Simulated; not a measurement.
# AsSc, r2SCAN: a self-consistent calculation at fixed positions

Program: an electronic-structure code (development build), plane waves with its own PAW datasets. The cell is a known structure type with other elements put in, at an estimated volume. It was generated, and needn't be a real material.

## Input

Lengths are in Å, energies in eV and positions fractional. Keys for the starting density, mixing and convergence are left out.

```yaml
crystal:
  lattice:
    - [0.0, 2.7187, 2.7187]
    - [2.7187, 0.0, 2.7187]
    - [2.7187, 2.7187, 0.0]
  atoms:
    - { symbol: As, position: [0.5, 0.5, 0.5] }
    - { symbol: Sc, position: [0.0, 0.0, 0.0] }
kpoints:
  mp_grid: { grid: [6, 6, 6], shift: [0.0, 0.0, 0.0] }
magnetization:
  spin_polarized: false
scf:
  occupations: { method: gaussian, width: 0.1558 }
  lower_state_search: "off"
hamiltonian:
  pseudopotentials: { kind: paw }
  xc: r2scan
basis:
  ecutwfc: 500
```

## Result

- Free energy: -7008.3721 eV per cell, -3504.1861 eV per atom (its zero depends on the PAW datasets)
- Energy extrapolated to zero smearing: -7008.3706 eV per cell
- Valence electrons: 26
- k-points at the start of the run: 16
- Spin: not polarised

Electrons near each atom are the smooth valence density's integral over a sphere (radii in Å: As 1.40, Sc 1.40). The spheres may overlap, only waves up to 11 Å⁻¹ are summed, and the values aren't ionic charges.

| Atom | Electrons |
|---|---|
| As 1 | 14.37 |
| Sc 2 | 9.56 |

Long-wave Fourier components of the smooth valence density, as its integral over the cell times exp(-iG·r), in electrons:

| h k l | d, Å | Re | Im |
|---|---|---|---|
| 0 0 1 | 3.139 | -3.95 | 0.00 |
| 0 1 0 | 3.139 | -3.95 | 0.00 |
| 1 0 0 | 3.139 | -3.95 | 0.00 |
| 1 1 1 | 3.139 | -3.95 | 0.00 |
| 0 1 1 | 2.719 | 15.2 | 0.00 |
| 1 0 1 | 2.719 | 15.2 | 0.00 |
| 1 1 0 | 2.719 | 15.2 | 0.00 |
| 0 1 -1 | 1.922 | 10.7 | 0.00 |
| 1 0 -1 | 1.922 | 10.7 | 0.00 |
| 1 1 2 | 1.922 | 10.7 | 0.00 |
| 1 2 1 | 1.922 | 10.7 | 0.00 |
| 1 -1 0 | 1.922 | 10.7 | 0.00 |
| 2 1 1 | 1.922 | 10.7 | 0.00 |
| 0 1 2 | 1.639 | -2.70 | 0.00 |

This state isn't known to be the ground state.
